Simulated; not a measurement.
# RhIS2, PBE: a self-consistent calculation at fixed positions

Program: an electronic-structure code (development build), plane waves with its own PAW datasets. The cell is a known structure type with other elements put in, then strained and with its atoms displaced. It was generated, and needn't be a real material.

## Input

Lengths are in Å, energies in eV and positions fractional. Keys for the starting density, mixing and convergence are left out.

```yaml
crystal:
  lattice:
    - [4.045604, 0.051897, 0.011383]
    - [-1.977858, 3.62695, 0.029764]
    - [-0.008783, -2.359085, 7.513637]
  atoms:
    - { symbol: Rh, position: [0.497855, 0.033376, 0.521218] }
    - { symbol: I, position: [0.044185, 0.012885, 0.017887] }
    - { symbol: S, position: [0.114539, 0.224612, 0.337591] }
    - { symbol: S, position: [0.888583, 0.805406, 0.667956] }
kpoints:
  mp_grid: { grid: [5, 5, 3], shift: [0.0, 0.0, 0.5] }
magnetization:
  spin_polarized: false
scf:
  occupations: { method: fermi_dirac }
  lower_state_search: "off"
hamiltonian:
  pseudopotentials: { kind: paw }
  xc: pbe
basis:
  ecutwfc: 420
```

## Result

- Free energy: -15719.2893 eV per cell, -3929.8223 eV per atom (its zero depends on the PAW datasets)
- Energy extrapolated to zero smearing: -15719.2590 eV per cell
- Valence electrons: 46
- k-points at the start of the run: 38
- Spin: not polarised

Electrons near each atom are the smooth valence density's integral over a sphere (radii in Å: Rh 1.40, I 1.40, S 1.32). The spheres may overlap, only waves up to 11 Å⁻¹ are summed, and the values aren't ionic charges.

| Atom | Electrons |
|---|---|
| Rh 1 | 15.80 |
| I 2 | 15.05 |
| S 3 | 5.16 |
| S 4 | 5.12 |

Long-wave Fourier components of the smooth valence density, as its integral over the cell times exp(-iG·r), in electrons:

| h k l | d, Å | Re | Im |
|---|---|---|---|
| 0 0 1 | 7.536 | -5.51 | 0.45 |
| 0 0 2 | 3.768 | 20.3 | -5.81 |
| 0 1 -1 | 3.594 | 4.03 | 0.91 |
| 1 0 0 | 3.540 | 3.83 | -3.31 |
| 0 1 0 | 3.495 | 24.4 | -3.54 |
| 1 -1 0 | 3.463 | 4.58 | -4.37 |
| 1 0 -1 | 3.396 | 23.5 | -0.09 |
| 1 -1 1 | 3.340 | 22.3 | -2.24 |
| 1 0 1 | 3.042 | 15.1 | -5.00 |
| 0 1 -2 | 3.040 | 15.7 | 2.38 |
| 1 -1 -1 | 2.983 | 15.3 | 2.43 |
| 0 1 1 | 2.869 | -4.60 | 2.09 |
| 1 0 -2 | 2.786 | -4.29 | -3.36 |
| 1 -1 2 | 2.762 | -5.21 | -3.58 |

This state isn't known to be the ground state.
